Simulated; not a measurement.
# Sb2As2O8, a composed functional: a self-consistent calculation at fixed positions

Program: an electronic-structure code (development build), plane waves with its own PAW datasets. The cell is a known structure type with other elements put in, at an estimated volume. It was generated, and needn't be a real material.

## Input

Lengths are in Å, energies in eV and positions fractional. Keys for the starting density, mixing and convergence are left out.

```yaml
crystal:
  lattice:
    - [0.0, 5.006836, 0.0]
    - [5.006836, 0.0, 0.0]
    - [2.503418, 2.503418, -5.765746]
  atoms:
    - { symbol: Sb, position: [0.5, 0.5, 0.0] }
    - { symbol: Sb, position: [0.25, 0.75, 0.5] }
    - { symbol: As, position: [0.0, 0.0, 0.0] }
    - { symbol: As, position: [0.75, 0.25, 0.5] }
    - { symbol: O, position: [0.229, 0.293, 0.84] }
    - { symbol: O, position: [0.043, 0.181, 0.34] }
    - { symbol: O, position: [0.931, 0.867, 0.84] }
    - { symbol: O, position: [0.617, 0.479, 0.34] }
    - { symbol: O, position: [0.521, 0.957, 0.66] }
    - { symbol: O, position: [0.707, 0.069, 0.16] }
    - { symbol: O, position: [0.819, 0.383, 0.66] }
    - { symbol: O, position: [0.133, 0.771, 0.16] }
kpoints:
  mp_grid: { grid: [4, 4, 3], shift: [0.5, 0.5, 0.5] }
magnetization:
  spin_polarized: false
scf:
  occupations: { method: gaussian, width: 0.0503 }
  lower_state_search: "off"
hamiltonian:
  pseudopotentials: { kind: paw }
  xc: { exchange: slater, correlation: pbe }
basis:
  ecutwfc: 420
```

## Result

- Free energy: -26401.6384 eV per cell, -2200.1365 eV per atom (its zero depends on the PAW datasets)
- Energy extrapolated to zero smearing: -26401.6384 eV per cell
- Valence electrons: 108
- k-points at the start of the run: 24
- Spin: not polarised

Electrons near each atom are the smooth valence density's integral over a sphere (radii in Å: Sb 1.40, As 1.40, O 0.95). The spheres may overlap, only waves up to 11 Å⁻¹ are summed, and the values aren't ionic charges.

| Atom | Electrons |
|---|---|
| Sb 1 | 12.60 |
| Sb 2 | 12.60 |
| As 3 | 18.39 |
| As 4 | 18.39 |
| O 5 | 5.82 |
| O 6 | 5.82 |
| O 7 | 5.82 |
| O 8 | 5.82 |
| O 9 | 5.82 |
| O 10 | 5.82 |
| O 11 | 5.82 |
| O 12 | 5.82 |

Long-wave Fourier components of the smooth valence density, as the integral over the cell of the density times exp(-iG·r), in electrons:

| h k l | d, Å | Re | Im |
|---|---|---|---|
| 0 1 0 | 4.593 | 6.60 | -6.60 |
| 0 1 1 | 4.593 | 6.60 | 6.60 |
| 1 0 0 | 4.593 | 6.60 | 6.60 |
| 1 0 1 | 4.593 | 6.60 | -6.60 |
| 0 1 2 | 3.049 | 4.75 | -4.75 |
| 0 1 -1 | 3.049 | 4.75 | 4.75 |
| 1 0 2 | 3.049 | 4.75 | 4.75 |
| 1 0 -1 | 3.049 | 4.75 | -4.75 |
| 1 1 0 | 3.017 | 39.7 | 0.00 |
| 1 1 2 | 3.017 | 39.7 | 0.00 |
| 1 -1 1 | 3.017 | 39.7 | 0.00 |
| 1 -1 -1 | 3.017 | 39.7 | 0.00 |
| 0 0 2 | 2.883 | 21.3 | 0.00 |
| 0 2 1 | 2.503 | 13.9 | 0.00 |

This state isn't known to be the ground state.
